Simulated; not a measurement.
# Cs3Se2O8H, r2SCAN: a self-consistent calculation at fixed positions

Program: an electronic-structure code (development build), plane waves with its own PAW datasets. The cell is a slab in vacuum. It was generated, and needn't be a real material.

## Input

Lengths are in Å, energies in eV and positions fractional. Keys for the starting density, mixing and convergence are left out.

```yaml
crystal:
  lattice:
    - [8.019611, 0.0, 0.0]
    - [1.997118, -5.711453, 0.0]
    - [0.0, 0.0, 15.482867]
  atoms:
    - { symbol: Cs, position: [0.11771, 0.384833, 0.30574] }
    - { symbol: Cs, position: [0.404269, 0.239555, 0.033477] }
    - { symbol: Cs, position: [0.696286, 0.1051, 0.238663] }
    - { symbol: Se, position: [0.809196, 0.570139, 0.112109] }
    - { symbol: Se, position: [0.297129, 0.774875, 0.160778] }
    - { symbol: O, position: [0.387835, 0.533343, 0.203824] }
    - { symbol: O, position: [0.770998, 0.569066, 0.211941] }
    - { symbol: O, position: [0.716092, 0.811617, 0.069021] }
    - { symbol: O, position: [0.334711, 0.771391, 0.05909] }
    - { symbol: O, position: [0.021138, 0.513971, 0.100285] }
    - { symbol: O, position: [0.0882, 0.830478, 0.175012] }
    - { symbol: O, position: [0.761713, 0.364811, 0.064499] }
    - { symbol: O, position: [0.341424, 0.980116, 0.209356] }
    - { symbol: H, position: [0.053688, 0.670913, 0.136538] }
kpoints:
  mp_grid: { grid: [3, 3, 1], shift: [0.0, 0.0, 0.0] }
magnetization:
  spin_polarized: false
scf:
  occupations: { method: fermi_dirac }
  lower_state_search: "off"
hamiltonian:
  pseudopotentials: { kind: paw }
  xc: r2scan
basis:
  ecutwfc: 500
```

## Result

- Free energy: -32574.4421 eV per cell, -2326.7459 eV per atom (its zero depends on the PAW datasets)
- Energy extrapolated to zero smearing: -32574.4421 eV per cell
- Valence electrons: 108
- k-points at the start of the run: 5
- Spin: not polarised

Electrons near each atom are the smooth valence density's integral over a sphere (radii in Å: Cs 1.40, Se 1.40, O 0.95, H 0.66). The spheres may overlap, only waves up to 11 Å⁻¹ are summed, and the values aren't ionic charges.

| Atom | Electrons |
|---|---|
| Cs 1 | 6.68 |
| Cs 2 | 6.69 |
| Cs 3 | 6.69 |
| Se 4 | 19.33 |
| Se 5 | 19.32 |
| O 6 | 5.96 |
| O 7 | 5.92 |
| O 8 | 5.93 |
| O 9 | 5.84 |
| O 10 | 5.95 |
| O 11 | 5.96 |
| O 12 | 5.85 |
| O 13 | 5.89 |
| H 14 | 0.81 |

Long-wave Fourier components of the smooth valence density, as its integral over the cell times exp(-iG·r), in electrons:

| h k l | d, Å | Re | Im |
|---|---|---|---|
| 0 0 1 | 15.483 | 56.0 | -75.6 |
| 0 0 2 | 7.741 | -15.1 | -59.8 |
| 1 0 0 | 7.570 | -1.19 | -2.88 |
| 1 0 1 | 6.801 | -8.58 | 2.47 |
| 1 0 -1 | 6.801 | 1.17 | 5.28 |
| 0 1 0 | 5.712 | -18.8 | 22.1 |
| 1 1 0 | 5.519 | -4.01 | -13.6 |
| 1 0 2 | 5.412 | 1.05 | 9.76 |
| 1 0 -2 | 5.412 | -4.43 | 9.38 |
| 0 1 1 | 5.359 | 6.53 | 28.6 |
| 0 1 -1 | 5.359 | -29.5 | 4.98 |
| 1 1 1 | 5.198 | -11.7 | -10.8 |
| 1 1 -1 | 5.198 | 8.10 | -9.43 |
| 0 0 3 | 5.161 | -25.0 | -16.0 |

This state isn't known to be the ground state.
